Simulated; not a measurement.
# Si2LuPt2, a composed functional: a self-consistent calculation at fixed positions

Program: an electronic-structure code (development build), plane waves with its own PAW datasets. The cell is strained, with displaced atoms. It was generated, and needn't be a real material.

## Input

Lengths are in Å, energies in eV and positions fractional. Keys for the starting density, mixing and convergence are left out.

```yaml
crystal:
  lattice:
    - [-0.028355, 4.204121, -0.090908]
    - [4.129256, -0.028355, 0.017702]
    - [2.02897, 2.198195, -5.098927]
  atoms:
    - { symbol: Si, position: [0.381616, 0.408448, 0.256324] }
    - { symbol: Si, position: [0.6523, 0.620755, 0.714862] }
    - { symbol: Lu, position: [0.984464, 0.987246, 0.010003] }
    - { symbol: Pt, position: [0.746199, 0.217412, 0.527832] }
    - { symbol: Pt, position: [0.258948, 0.732131, 0.501396] }
kpoints:
  mp_grid: { grid: [3, 3, 2], shift: [0, 0, 0] }
magnetization:
  spin_polarized: false
scf:
  occupations: { method: fermi_dirac, width: 0.0124 }
hamiltonian:
  pseudopotentials: { kind: paw }
  xc:
    exchange: hjs_pbesol
    correlation: pbesol
    exx: { coeff: 0.164, omega: 0.169 }
basis:
  ecutwfc: 420
```

## Result

The hybrid ran on the mesh above. Its free energy and density were then corrected to a 5×5×4 mesh, by adding the change that a PBEsol run showed between the two meshes.

- Free energy: -40702.7951 eV per cell, -8140.5590 eV per atom (its zero depends on the PAW datasets)
- Valence electrons: 69
- k-points at the start of the run: 10
- Spin: not polarised

Electrons near each atom are the smooth valence density's integral over a sphere (radii in Å: Si 1.40, Lu 1.40, Pt 1.40). The spheres may overlap, only waves up to 11 Å⁻¹ are summed, and the values aren't ionic charges.

| Atom | Electrons |
|---|---|
| Si 1 | 3.77 |
| Si 2 | 4.14 |
| Lu 3 | 22.71 |
| Pt 4 | 17.40 |
| Pt 5 | 17.42 |

Long-wave Fourier components of the smooth valence density, as its integral over the cell times exp(-iG·r), in electrons:

| h k l | d, Å | Re | Im |
|---|---|---|---|
| 0 0 1 | 5.059 | -8.96 | 1.34 |
| 1 0 1 | 3.941 | 15.9 | 0.86 |
| 0 1 0 | 3.834 | 17.6 | 2.00 |
| 1 0 0 | 3.821 | 15.8 | 2.18 |
| 0 1 1 | 3.812 | 18.4 | 0.41 |
| 1 -1 0 | 2.965 | -2.26 | 4.06 |
| 1 1 1 | 2.925 | -2.67 | 0.61 |
| 1 0 2 | 2.687 | 19.6 | -0.85 |
| 0 1 -1 | 2.622 | 14.1 | 1.44 |
| 0 1 2 | 2.602 | 14.5 | -0.55 |
| 1 -1 1 | 2.599 | 33.6 | -5.64 |
| 1 0 -1 | 2.576 | 18.6 | 2.46 |
| 1 1 2 | 2.560 | 33.3 | 0.09 |
| 0 0 2 | 2.529 | 31.6 | -5.41 |

This state isn't known to be the ground state.
